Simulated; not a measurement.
# GeSrLi2S4, a composed functional: a self-consistent calculation at fixed positions

Program: an electronic-structure code (development build), plane waves with its own PAW datasets. The cell is a known structure type with other elements put in, then strained and with its atoms displaced. It was generated, and needn't be a real material.

## Input

Lengths are in Å, energies in eV and positions fractional. Keys for the starting density, mixing and convergence are left out.

```yaml
crystal:
  lattice:
    - [-3.462791, 3.455321, 4.01448]
    - [3.223384, -3.445312, 3.804723]
    - [3.246608, 3.229129, -4.006063]
  atoms:
    - { symbol: Ge, position: [0.993044, 0.024594, 0.002125] }
    - { symbol: Sr, position: [0.482117, 0.530381, 0.036491] }
    - { symbol: Li, position: [0.166255, 0.713881, 0.44722] }
    - { symbol: Li, position: [0.729353, 0.255928, 0.465725] }
    - { symbol: S, position: [0.071026, 0.046452, 0.431618] }
    - { symbol: S, position: [0.994313, 0.365959, 0.994706] }
    - { symbol: S, position: [0.625132, 0.636173, 0.590109] }
    - { symbol: S, position: [0.394876, 0.984008, 0.06604] }
kpoints:
  mp_grid: { grid: [2, 2, 3], shift: [0, 0, 0] }
magnetization:
  spin_polarized: false
scf:
  occupations: { method: cold, width: 0.1465 }
hamiltonian:
  pseudopotentials: { kind: paw }
  xc:
    exchange: pbe
    correlation: pbe
    exx: { coeff: 0.378, omega: 0.134 }
basis:
  ecutwfc: 420
```

## Result

The hybrid ran on the mesh above. Its free energy and density were then corrected to a 4×4×4 mesh, by adding the change that a PBE run showed between the two meshes.

- Free energy: -11874.7317 eV per cell, -1484.3415 eV per atom (its zero depends on the PAW datasets)
- Valence electrons: 54
- k-points at the start of the run: 8
- Spin: not polarised

Electrons near each atom are the smooth valence density's integral over a sphere (radii in Å: Ge 1.40, Sr 1.40, Li 1.40, S 1.32). The spheres may overlap, only waves up to 11 Å⁻¹ are summed, and the values aren't ionic charges.

| Atom | Electrons |
|---|---|
| Ge 1 | 13.15 |
| Sr 2 | 8.02 |
| Li 3 | 2.98 |
| Li 4 | 3.23 |
| S 5 | 5.37 |
| S 6 | 5.56 |
| S 7 | 5.40 |
| S 8 | 5.41 |

Long-wave Fourier components of the smooth valence density, as its integral over the cell times exp(-iG·r), in electrons:

| h k l | d, Å | Re | Im |
|---|---|---|---|
| 1 0 -1 | 5.130 | 8.42 | -3.35 |
| 0 1 -1 | 5.074 | 6.66 | -1.26 |
| 1 0 0 | 5.072 | 7.32 | -1.42 |
| 0 1 0 | 4.829 | 7.02 | -1.31 |
| 1 -1 0 | 4.798 | 15.5 | 3.76 |
| 0 0 1 | 4.493 | 14.2 | -3.97 |
| 1 1 -1 | 3.904 | 5.32 | -0.25 |
| 1 -1 1 | 3.337 | 7.14 | 6.60 |
| 1 -1 -1 | 3.225 | 9.17 | 4.10 |
| 2 0 -1 | 3.098 | 17.5 | 12.6 |
| 1 1 -2 | 3.012 | 17.9 | -8.34 |
| 0 2 -1 | 2.963 | 16.6 | 5.03 |
| 1 1 0 | 2.886 | 15.0 | -7.74 |
| 2 -1 0 | 2.866 | 3.61 | 4.41 |

This state isn't known to be the ground state.
